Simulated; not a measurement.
# LiBa2OsB6, r2SCAN with spin-orbit coupling: a self-consistent calculation at fixed positions

Program: an electronic-structure code (development build), plane waves with its own PAW datasets. The cell is a known structure type with other elements put in, at an estimated volume. It was generated, and needn't be a real material.

## Input

Lengths are in Å, energies in eV and positions fractional. Keys for the starting density, mixing and convergence are left out.

```yaml
crystal:
  lattice:
    - [0.0, 3.99894, 3.99894]
    - [3.99894, 0.0, 3.99894]
    - [3.99894, 3.99894, 0.0]
  atoms:
    - { symbol: Li, position: [0.5, 0.5, 0.5] }
    - { symbol: Ba, position: [0.25, 0.25, 0.25] }
    - { symbol: Ba, position: [0.75, 0.75, 0.75] }
    - { symbol: Os, position: [0.0, 0.0, 0.0] }
    - { symbol: B, position: [0.767, 0.233, 0.233] }
    - { symbol: B, position: [0.233, 0.767, 0.233] }
    - { symbol: B, position: [0.233, 0.767, 0.767] }
    - { symbol: B, position: [0.767, 0.233, 0.767] }
    - { symbol: B, position: [0.233, 0.233, 0.767] }
    - { symbol: B, position: [0.767, 0.767, 0.233] }
kpoints:
  mp_grid: { grid: [4, 4, 4], shift: [0.0, 0.0, 0.0] }
magnetization:
  noncollinear: true
  spin_orbit: true
scf:
  occupations: { method: gaussian, width: 0.0599 }
hamiltonian:
  pseudopotentials: { kind: paw_fr }
  xc: r2scan
basis:
  ecutwfc: 500
```

## Result

- Free energy: -24405.1057 eV per cell, -2440.5106 eV per atom (its zero depends on the PAW datasets)
- Energy extrapolated to zero smearing: -24405.0972 eV per cell
- Valence electrons: 57
- k-points at the start of the run: 8
- Spin: spinor wavefunctions, with every site's spin moment under 0.01 μB

Electrons near each atom are the smooth valence density's integral over a sphere (radii in Å: Li 1.40, Ba 1.40, Os 1.40, B 1.15). The spheres may overlap, only waves up to 11 Å⁻¹ are summed, and the values aren't ionic charges.

| Atom | Electrons |
|---|---|
| Li 1 | 3.85 |
| Ba 2 | 7.67 |
| Ba 3 | 7.67 |
| Os 4 | 16.81 |
| B 5 | 2.93 |
| B 6 | 2.93 |
| B 7 | 2.93 |
| B 8 | 2.93 |
| B 9 | 2.93 |
| B 10 | 2.93 |

Long-wave Fourier components of the smooth valence density, as its integral over the cell times exp(-iG·r), in electrons:

| h k l | d, Å | Re | Im |
|---|---|---|---|
| 0 1 0 | 4.618 | 11.3 | 0.00 |
| 1 0 0 | 4.618 | 11.3 | 0.00 |
| 0 0 1 | 4.618 | 11.3 | 0.00 |
| 1 1 1 | 4.618 | 11.3 | 0.00 |
| 1 1 0 | 3.999 | 7.09 | 0.00 |
| 0 1 1 | 3.999 | 7.09 | 0.00 |
| 1 0 1 | 3.999 | 7.09 | 0.00 |
| 1 -1 0 | 2.828 | 14.3 | 0.00 |
| 0 1 -1 | 2.828 | 14.3 | 0.00 |
| 1 0 -1 | 2.828 | 14.3 | 0.00 |
| 1 2 1 | 2.828 | 14.3 | 0.00 |
| 2 1 1 | 2.828 | 14.3 | 0.00 |
| 1 1 2 | 2.828 | 14.3 | 0.00 |
| 0 2 1 | 2.412 | 5.11 | 0.00 |

A later search on this cell and these settings reached a lower state, so the state above isn't the ground state.
